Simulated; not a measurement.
# Hf2Co4Sn2, a composed functional: a self-consistent calculation at fixed positions

Program: an electronic-structure code (development build), plane waves with its own PAW datasets. The cell is strained, with displaced atoms. It was generated, and needn't be a real material.

## Input

Lengths are in Å, energies in eV and positions fractional. Keys for the starting density, mixing and convergence are left out.

```yaml
crystal:
  lattice:
    - [-3.274402, 6.198519, 3.054454]
    - [3.067568, -0.047553, 2.942726]
    - [3.069981, 3.022032, -0.049966]
  atoms:
    - { symbol: Hf, position: [0.005095, 0.0178, 0.963601] }
    - { symbol: Hf, position: [0.480809, 0.492486, 0.025587] }
    - { symbol: Co, position: [0.139523, 0.430304, 0.285129] }
    - { symbol: Co, position: [0.622544, 0.858042, 0.291174] }
    - { symbol: Co, position: [0.363703, 0.176831, 0.717918] }
    - { symbol: Co, position: [0.909096, 0.71191, 0.647816] }
    - { symbol: Sn, position: [0.282794, 0.673214, 0.586031] }
    - { symbol: Sn, position: [0.753747, 0.313062, 0.50612] }
kpoints:
  mp_grid: { grid: [3, 5, 5], shift: [0.5, 0.5, 0.5] }
magnetization:
  spin_polarized: false
scf:
  occupations: { method: gaussian, width: 0.0206 }
  lower_state_search: "off"
hamiltonian:
  pseudopotentials: { kind: paw }
  xc: { exchange: { pbe: 0.86, slater: 0.14 }, correlation: pbe }
basis:
  ecutwfc: 420
```

## Result

- Free energy: -63794.4560 eV per cell, -7974.3070 eV per atom (its zero depends on the PAW datasets)
- Energy extrapolated to zero smearing: -63794.4551 eV per cell
- Valence electrons: 148
- k-points at the start of the run: 38
- Spin: not polarised

Electrons near each atom are the smooth valence density's integral over a sphere (radii in Å: Hf 1.40, Co 1.39, Sn 1.40). The spheres may overlap, only waves up to 11 Å⁻¹ are summed, and the values aren't ionic charges.

| Atom | Electrons |
|---|---|
| Hf 1 | 24.40 |
| Hf 2 | 24.42 |
| Co 3 | 17.17 |
| Co 4 | 17.05 |
| Co 5 | 17.56 |
| Co 6 | 16.98 |
| Sn 7 | 13.21 |
| Sn 8 | 12.59 |

Long-wave Fourier components of the smooth valence density, as the integral over the cell of the density times exp(-iG·r), in electrons:

| h k l | d, Å | Re | Im |
|---|---|---|---|
| 1 0 0 | 7.231 | -0.37 | -8.02 |
| 1 0 1 | 3.679 | 4.19 | 0.96 |
| 0 1 1 | 3.673 | 10.9 | 3.82 |
| 2 0 0 | 3.616 | 21.9 | 6.50 |
| 0 1 0 | 3.608 | -9.12 | 2.48 |
| 0 0 1 | 3.535 | 2.92 | 4.20 |
| 1 -1 0 | 3.529 | 30.1 | 6.77 |
| 1 1 1 | 3.459 | 28.7 | 5.32 |
| 1 -1 -1 | 3.118 | 1.94 | -3.05 |
| 2 0 1 | 3.071 | -0.71 | -2.30 |
| 1 1 0 | 2.994 | 4.23 | 15.1 |
| 2 -1 0 | 2.862 | 4.83 | -6.81 |
| 1 0 -1 | 2.835 | -9.25 | -12.9 |
| 2 1 1 | 2.760 | -0.79 | -10.7 |

This state isn't known to be the ground state. Spin polarisation was switched off, and a magnetic state may lie much lower.
